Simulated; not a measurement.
# Mg4Pd4Eu4, PBE: a self-consistent calculation at fixed positions

Program: an electronic-structure code (development build), plane waves with its own PAW datasets. The cell is strained, with displaced atoms. It was generated, and needn't be a real material.

## Input

Lengths are in Å, energies in eV and positions fractional. Keys for the starting density, mixing and convergence are left out.

```yaml
crystal:
  lattice:
    - [7.637757, 0.190914, 0.286579]
    - [0.111499, 4.523981, -0.010524]
    - [0.329315, -0.020707, 8.216891]
  atoms:
    - { symbol: Mg, position: [0.148126, 0.196233, 0.069872] }
    - { symbol: Mg, position: [0.396109, 0.720009, 0.553915] }
    - { symbol: Mg, position: [0.625187, 0.289264, 0.435253] }
    - { symbol: Mg, position: [0.890156, 0.773798, 0.920839] }
    - { symbol: Pd, position: [0.235408, 0.237406, 0.380016] }
    - { symbol: Pd, position: [0.21699, 0.733675, 0.861681] }
    - { symbol: Pd, position: [0.726985, 0.234311, 0.146971] }
    - { symbol: Pd, position: [0.70685, 0.744367, 0.634689] }
    - { symbol: Eu, position: [0.040365, 0.257451, 0.712192] }
    - { symbol: Eu, position: [0.449883, 0.729685, 0.173408] }
    - { symbol: Eu, position: [0.511647, 0.320986, 0.815807] }
    - { symbol: Eu, position: [0.98363, 0.751948, 0.339932] }
kpoints:
  mp_grid: { grid: [3, 4, 3], shift: [0.5, 0.0, 0.0] }
magnetization:
  spin_polarized: false
scf:
  occupations: { method: fermi_dirac }
  lower_state_search: "off"
hamiltonian:
  pseudopotentials: { kind: paw }
  xc: pbe
basis:
  ecutwfc: 420
```

## Result

- Free energy: -70631.4612 eV per cell, -5885.9551 eV per atom (its zero depends on the PAW datasets)
- Energy extrapolated to zero smearing: -70629.6922 eV per cell
- Valence electrons: 180
- k-points at the start of the run: 19
- Spin: not polarised

Electrons near each atom are the smooth valence density's integral over a sphere (radii in Å: Mg 1.40, Pd 1.40, Eu 1.40). The spheres may overlap, only waves up to 11 Å⁻¹ are summed, and the values aren't ionic charges.

| Atom | Electrons |
|---|---|
| Mg 1 | 9.05 |
| Mg 2 | 9.14 |
| Mg 3 | 9.12 |
| Mg 4 | 9.06 |
| Pd 5 | 17.28 |
| Pd 6 | 17.38 |
| Pd 7 | 17.22 |
| Pd 8 | 17.30 |
| Eu 9 | 14.79 |
| Eu 10 | 14.75 |
| Eu 11 | 14.79 |
| Eu 12 | 14.71 |

Long-wave Fourier components of the smooth valence density, as its integral over the cell times exp(-iG·r), in electrons:

| h k l | d, Å | Re | Im |
|---|---|---|---|
| 0 0 1 | 8.199 | -1.71 | 2.84 |
| 1 0 0 | 7.613 | -2.95 | -6.84 |
| 1 0 1 | 5.808 | 3.64 | -1.16 |
| 1 0 -1 | 5.375 | 2.73 | -4.54 |
| 0 1 0 | 4.520 | -6.61 | 1.64 |
| 0 0 2 | 4.099 | -16.8 | 6.15 |
| 1 1 0 | 3.974 | 10.4 | 0.05 |
| 0 1 -1 | 3.971 | 16.1 | 6.50 |
| 0 1 1 | 3.945 | -9.30 | -8.73 |
| 2 0 0 | 3.807 | -7.41 | -17.3 |
| 1 -1 0 | 3.804 | 11.2 | -0.90 |
| 1 0 2 | 3.732 | 28.0 | 15.0 |
| 1 1 1 | 3.625 | 21.0 | 2.46 |
| 2 0 1 | 3.560 | 6.03 | 8.99 |

This state isn't known to be the ground state.
